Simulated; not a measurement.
# O2LiCr, r2SCAN with spin-orbit coupling: a self-consistent calculation at fixed positions

Program: an electronic-structure code (development build), plane waves with its own PAW datasets. The cell matches entry 1532839 of the Crystallography Open Database, at 1.022 times its volume per atom.

## Input

Lengths are in Å, energies in eV and positions fractional. Keys for the starting density, mixing and convergence are left out.

```yaml
crystal:
  lattice:
    - [2.922277, 0.0, 0.0]
    - [-1.461139, 2.530767, 0.0]
    - [0.0, -1.687174, 4.845651]
  atoms:
    - { symbol: O, position: [0.2416, 0.4832, 0.7248] }
    - { symbol: O, position: [0.7584, 0.5168, 0.2752] }
    - { symbol: Li, position: [0.0, 0.0, 0.0] }
    - { symbol: Cr, position: [0.5, 0.0, 0.5], spin: 3, spin_axis: [0.0, -0.32882, 0.94439] }
kpoints:
  mp_grid: { grid: [7, 7, 4], shift: [0.0, 0.0, 0.0] }
magnetization:
  noncollinear: true
  spin_orbit: true
scf:
  occupations: { method: fermi_dirac, width: 0.0476 }
hamiltonian:
  pseudopotentials: { kind: paw_fr }
  xc: r2scan
basis:
  ecutwfc: 500
```

## Result

- Free energy: -4728.3904 eV per cell, -1182.0976 eV per atom (its zero depends on the PAW datasets)
- Energy extrapolated to zero smearing: -4728.3904 eV per cell
- Valence electrons: 29
- k-points at the start of the run: 60
- Spin: spinor wavefunctions
- Total spin moment of the cell: about (0.0, -1.0, 2.8) μB

Electrons near each atom are the smooth valence density's integral over a sphere (radii in Å: O 0.95, Li 1.40, Cr 1.40). The spheres may overlap, only waves up to 11 Å⁻¹ are summed, and the values aren't ionic charges. The spin moments are the program's own, under a smooth weight round each atom that overlaps its neighbours', so an atom can show some of a neighbour's spin and they needn't add up to the total.

| Atom | Electrons | Spin moment (x, y, z), μB |
|---|---|---|
| O 1 | 5.78 | 0.00, -0.12, 0.35 |
| O 2 | 5.78 | 0.00, -0.12, 0.35 |
| Li 3 | 3.22 | 0.00, -0.01, 0.01 |
| Cr 4 | 14.05 | 0.00, -0.86, 2.48 |

Long-wave Fourier components of the smooth valence density, as its integral over the cell times exp(-iG·r), in electrons:

| h k l | d, Å | Re | Im |
|---|---|---|---|
| 0 0 1 | 4.846 | -11.0 | 0.00 |
| 0 1 -1 | 2.493 | -6.05 | 0.00 |
| 1 0 0 | 2.493 | -6.05 | 0.00 |
| 1 -1 0 | 2.493 | -6.05 | 0.00 |
| 0 0 2 | 2.423 | 2.39 | 0.00 |
| 0 1 0 | 2.390 | 2.02 | 0.00 |
| 1 -1 1 | 2.390 | 2.02 | 0.00 |
| 1 0 -1 | 2.390 | 2.02 | 0.00 |
| 1 0 1 | 2.077 | 14.7 | 0.00 |
| 1 -1 -1 | 2.077 | 14.7 | 0.00 |
| 0 1 -2 | 2.077 | 14.7 | 0.00 |
| 0 1 1 | 1.909 | -3.38 | 0.00 |
| 1 0 -2 | 1.909 | -3.38 | 0.00 |
| 1 -1 2 | 1.909 | -3.38 | 0.00 |

This state isn't known to be the ground state.
